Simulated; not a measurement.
# Pt3In2Sr4, BLYP: a self-consistent calculation at fixed positions

Program: an electronic-structure code (development build), plane waves with its own PAW datasets. The cell is a crystal's, with a point defect. It was generated, and needn't be a real material.

## Input

Lengths are in Å, energies in eV and positions fractional. Keys for the starting density, mixing and convergence are left out.

```yaml
crystal:
  lattice:
    - [5.130752, 3.025565, -0.051344]
    - [5.053605, -2.89332, -0.142084]
    - [2.028648, -0.098106, -7.923305]
  atoms:
    - { symbol: Pt, position: [0.269915, 0.985602, 0.004863] }
    - { symbol: Pt, position: [0.978652, 0.737113, 0.503112] }
    - { symbol: Pt, position: [0.708819, 0.995374, 0.008965] }
    - { symbol: In, position: [0.119698, 0.874422, 0.753392] }
    - { symbol: In, position: [0.873423, 0.138749, 0.247466] }
    - { symbol: Sr, position: [0.489923, 0.210401, 0.654453] }
    - { symbol: Sr, position: [0.760192, 0.510405, 0.859095] }
    - { symbol: Sr, position: [0.515395, 0.779971, 0.340581] }
    - { symbol: Sr, position: [0.206728, 0.484808, 0.153329] }
kpoints:
  mp_grid: { grid: [4, 4, 3], shift: [0.5, 0.5, 0.0] }
magnetization:
  spin_polarized: false
scf:
  occupations: { method: fermi_dirac }
  lower_state_search: "off"
hamiltonian:
  pseudopotentials: { kind: paw }
  xc: blyp
basis:
  ecutwfc: 420
```

## Result

- Free energy: -63108.1702 eV per cell, -7012.0189 eV per atom (its zero depends on the PAW datasets)
- Energy extrapolated to zero smearing: -63108.0990 eV per cell
- Valence electrons: 120
- k-points at the start of the run: 24
- Spin: not polarised

Electrons near each atom are the smooth valence density's integral over a sphere (radii in Å: Pt 1.40, In 1.40, Sr 1.40). The spheres may overlap, only waves up to 11 Å⁻¹ are summed, and the values aren't ionic charges.

| Atom | Electrons |
|---|---|
| Pt 1 | 17.10 |
| Pt 2 | 17.01 |
| Pt 3 | 17.08 |
| In 4 | 11.62 |
| In 5 | 11.69 |
| Sr 6 | 8.10 |
| Sr 7 | 8.13 |
| Sr 8 | 8.13 |
| Sr 9 | 8.13 |

Long-wave Fourier components of the smooth valence density, as its integral over the cell times exp(-iG·r), in electrons:

| h k l | d, Å | Re | Im |
|---|---|---|---|
| 0 0 1 | 7.880 | 18.0 | -1.69 |
| 1 0 0 | 5.142 | 12.4 | 2.50 |
| 0 1 0 | 4.993 | 31.5 | 16.1 |
| 1 1 0 | 4.907 | 5.12 | 13.0 |
| 1 1 1 | 4.777 | -2.38 | -14.4 |
| 0 1 1 | 4.567 | 15.5 | -12.6 |
| 1 0 1 | 4.547 | -6.19 | -2.12 |
| 1 0 -1 | 4.101 | -15.3 | -1.65 |
| 0 0 2 | 3.940 | 13.4 | -2.65 |
| 0 1 -1 | 3.938 | 24.1 | -11.7 |
| 1 1 -1 | 3.741 | 0.52 | -15.1 |
| 1 1 2 | 3.573 | -0.83 | 13.7 |
| 0 1 2 | 3.371 | 3.58 | 11.1 |
| 1 0 2 | 3.312 | -10.4 | 0.82 |

This state isn't known to be the ground state.
